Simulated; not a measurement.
# Sn2Nd4Ni4, PBE: a self-consistent calculation at fixed positions

Program: an electronic-structure code (development build), plane waves with its own PAW datasets. The cell is a known structure type with other elements put in, then strained and with its atoms displaced. It was generated, and needn't be a real material.

## Input

Lengths are in Å, energies in eV and positions fractional. Keys for the starting density, mixing and convergence are left out.

```yaml
crystal:
  lattice:
    - [7.587654, -0.021307, 0.018885]
    - [-0.021307, 7.592278, 0.021769]
    - [0.009515, 0.010969, 3.82892]
  atoms:
    - { symbol: Sn, position: [0.974417, 0.005529, 0.996916] }
    - { symbol: Sn, position: [0.517571, 0.489263, 0.999833] }
    - { symbol: Nd, position: [0.18497, 0.669158, 0.489996] }
    - { symbol: Nd, position: [0.338552, 0.163756, 0.505115] }
    - { symbol: Nd, position: [0.817077, 0.304955, 0.46344] }
    - { symbol: Nd, position: [0.702142, 0.815874, 0.533051] }
    - { symbol: Ni, position: [0.37547, 0.883228, 0.970094] }
    - { symbol: Ni, position: [0.096575, 0.385322, 0.964893] }
    - { symbol: Ni, position: [0.607488, 0.12628, 0.98875] }
    - { symbol: Ni, position: [0.880576, 0.630809, 0.015006] }
kpoints:
  mp_grid: { grid: [3, 3, 5], shift: [0.0, 0.0, 0.5] }
magnetization:
  spin_polarized: false
scf:
  occupations: { method: fermi_dirac }
  lower_state_search: "off"
hamiltonian:
  pseudopotentials: { kind: paw }
  xc: pbe
basis:
  ecutwfc: 420
```

## Result

- Free energy: -64730.1010 eV per cell, -6473.0101 eV per atom (its zero depends on the PAW datasets)
- Energy extrapolated to zero smearing: -64728.9836 eV per cell
- Valence electrons: 156
- k-points at the start of the run: 23
- Spin: not polarised

Electrons near each atom are the smooth valence density's integral over a sphere (radii in Å: Sn 1.40, Nd 1.40, Ni 1.38). The spheres may overlap, only waves up to 11 Å⁻¹ are summed, and the values aren't ionic charges.

| Atom | Electrons |
|---|---|
| Sn 1 | 12.32 |
| Sn 2 | 12.26 |
| Nd 3 | 11.53 |
| Nd 4 | 11.57 |
| Nd 5 | 11.59 |
| Nd 6 | 11.63 |
| Ni 7 | 17.51 |
| Ni 8 | 17.48 |
| Ni 9 | 17.64 |
| Ni 10 | 17.59 |

Long-wave Fourier components of the smooth valence density, as its integral over the cell times exp(-iG·r), in electrons:

| h k l | d, Å | Re | Im |
|---|---|---|---|
| 0 1 0 | 7.592 | 1.37 | -0.89 |
| 1 0 0 | 7.588 | 0.79 | 5.22 |
| 1 -1 0 | 5.382 | -22.3 | -3.66 |
| 1 1 0 | 5.352 | -19.3 | 2.64 |
| 0 0 1 | 3.829 | 45.7 | 5.54 |
| 0 2 0 | 3.796 | 1.01 | -2.54 |
| 2 0 0 | 3.794 | 6.44 | 5.19 |
| 0 1 1 | 3.427 | -0.91 | 2.63 |
| 1 0 1 | 3.425 | 4.74 | 0.30 |
| 1 0 -1 | 3.411 | -2.94 | 5.19 |
| 0 1 -1 | 3.411 | 0.00 | -3.43 |
| 1 -2 0 | 3.403 | -16.4 | -5.93 |
| 2 -1 0 | 3.401 | 16.9 | 16.9 |
| 1 2 0 | 3.387 | 15.1 | -2.34 |

This state isn't known to be the ground state.
